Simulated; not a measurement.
# SiLiGa, PBE: a self-consistent calculation at fixed positions

Program: an electronic-structure code (development build), plane waves with its own PAW datasets. The cell is strained, with displaced atoms. It was generated, and needn't be a real material.

## Input

Lengths are in Å, energies in eV and positions fractional. Keys for the starting density, mixing and convergence are left out.

```yaml
crystal:
  lattice:
    - [0.003666, 3.049592, 3.103]
    - [3.028384, 0.014076, 3.092589]
    - [2.991564, 3.002361, 0.050896]
  atoms:
    - { symbol: Si, position: [0.509979, 0.584259, 0.394363] }
    - { symbol: Li, position: [0.011659, 0.972153, 0.997531] }
    - { symbol: Ga, position: [0.274614, 0.194302, 0.184574] }
kpoints:
  mp_grid: { grid: [5, 5, 5], shift: [0.0, 0.0, 0.0] }
magnetization:
  spin_polarized: false
scf:
  occupations: { method: fermi_dirac }
  lower_state_search: "off"
hamiltonian:
  pseudopotentials: { kind: paw }
  xc: pbe
basis:
  ecutwfc: 420
```

## Result

- Free energy: -4622.8964 eV per cell, -1540.9655 eV per atom (its zero depends on the PAW datasets)
- Energy extrapolated to zero smearing: -4622.8781 eV per cell
- Valence electrons: 20
- k-points at the start of the run: 63
- Spin: not polarised

Electrons near each atom are the smooth valence density's integral over a sphere (radii in Å: Si 1.40, Li 1.40, Ga 1.40). The spheres may overlap, only waves up to 11 Å⁻¹ are summed, and the values aren't ionic charges.

| Atom | Electrons |
|---|---|
| Si 1 | 3.30 |
| Li 2 | 2.80 |
| Ga 3 | 12.22 |

Long-wave Fourier components of the smooth valence density, as the integral over the cell of the density times exp(-iG·r), in electrons:

| h k l | d, Å | Re | Im |
|---|---|---|---|
| 1 1 1 | 3.527 | -5.20 | 8.18 |
| 1 0 0 | 3.522 | -1.11 | -9.78 |
| 0 1 0 | 3.507 | 3.97 | -8.03 |
| 0 0 1 | 3.450 | 4.70 | -9.86 |
| 1 1 0 | 3.072 | -6.25 | -2.23 |
| 1 0 1 | 3.018 | -6.11 | -1.83 |
| 0 1 1 | 3.008 | -3.72 | -5.81 |
| 2 1 1 | 2.175 | 8.32 | 3.30 |
| 1 2 1 | 2.164 | 5.74 | 6.37 |
| 1 -1 0 | 2.143 | 7.84 | -3.84 |
| 1 0 -1 | 2.135 | 7.79 | -4.13 |
| 0 1 -1 | 2.131 | 8.71 | -0.22 |
| 1 1 2 | 2.119 | 5.42 | 6.46 |
| 2 2 1 | 1.861 | 6.19 | -4.18 |

This state isn't known to be the ground state.
